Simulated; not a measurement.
# P6Ba2Te2, PBE: a self-consistent calculation at fixed positions

Program: an electronic-structure code (development build), plane waves with its own PAW datasets. The cell is a known structure type with other elements put in, at an estimated volume. It was generated, and needn't be a real material.

## Input

Lengths are in Å, energies in eV and positions fractional. Keys for the starting density, mixing and convergence are left out.

```yaml
crystal:
  lattice:
    - [5.124145, 0.0, 0.0]
    - [0.0, 6.573018, 0.0]
    - [-2.21838, 0.0, 7.537426]
  atoms:
    - { symbol: P, position: [0.179, 0.012, 0.326] }
    - { symbol: P, position: [0.821, 0.512, 0.674] }
    - { symbol: P, position: [0.821, 0.988, 0.674] }
    - { symbol: P, position: [0.179, 0.488, 0.326] }
    - { symbol: P, position: [0.657, 0.25, 0.108] }
    - { symbol: P, position: [0.343, 0.75, 0.892] }
    - { symbol: Ba, position: [0.3382, 0.25, 0.6888] }
    - { symbol: Ba, position: [0.6618, 0.75, 0.3112] }
    - { symbol: Te, position: [0.0704, 0.25, 0.1488] }
    - { symbol: Te, position: [0.9296, 0.75, 0.8512] }
kpoints:
  mp_grid: { grid: [4, 3, 3], shift: [0.5, 0.5, 0.5] }
magnetization:
  spin_polarized: false
scf:
  occupations: { method: fermi_dirac }
  lower_state_search: "off"
hamiltonian:
  pseudopotentials: { kind: paw }
  xc: pbe
basis:
  ecutwfc: 420
```

## Result

- Free energy: -30381.2607 eV per cell, -3038.1261 eV per atom (its zero depends on the PAW datasets)
- Energy extrapolated to zero smearing: -30381.0865 eV per cell
- Valence electrons: 82
- k-points at the start of the run: 12
- Spin: not polarised

Electrons near each atom are the smooth valence density's integral over a sphere (radii in Å: P 1.39, Ba 1.40, Te 1.40). The spheres may overlap, only waves up to 11 Å⁻¹ are summed, and the values aren't ionic charges.

| Atom | Electrons |
|---|---|
| P 1 | 4.88 |
| P 2 | 4.88 |
| P 3 | 4.88 |
| P 4 | 4.88 |
| P 5 | 4.82 |
| P 6 | 4.82 |
| Ba 7 | 7.44 |
| Ba 8 | 7.44 |
| Te 9 | 15.16 |
| Te 10 | 15.16 |

Long-wave Fourier components of the smooth valence density, as its integral over the cell times exp(-iG·r), in electrons:

| h k l | d, Å | Re | Im |
|---|---|---|---|
| 0 0 1 | 7.537 | 9.72 | 0.00 |
| 0 1 1 | 4.954 | -13.8 | 0.00 |
| 0 1 -1 | 4.954 | 13.8 | 0.00 |
| 1 0 0 | 4.916 | 18.3 | 0.00 |
| 1 0 -1 | 4.781 | 16.3 | 0.00 |
| 1 1 0 | 3.937 | -14.5 | 0.00 |
| 1 -1 0 | 3.937 | 14.5 | 0.00 |
| 1 1 -1 | 3.866 | 21.1 | 0.00 |
| 1 -1 -1 | 3.866 | -21.1 | 0.00 |
| 0 0 2 | 3.769 | -18.6 | 0.00 |
| 1 0 1 | 3.671 | 3.54 | 0.00 |
| 1 0 -2 | 3.507 | -2.39 | 0.00 |
| 0 2 0 | 3.287 | -23.7 | 0.00 |
| 0 1 2 | 3.269 | -28.1 | 0.00 |

This state isn't known to be the ground state.
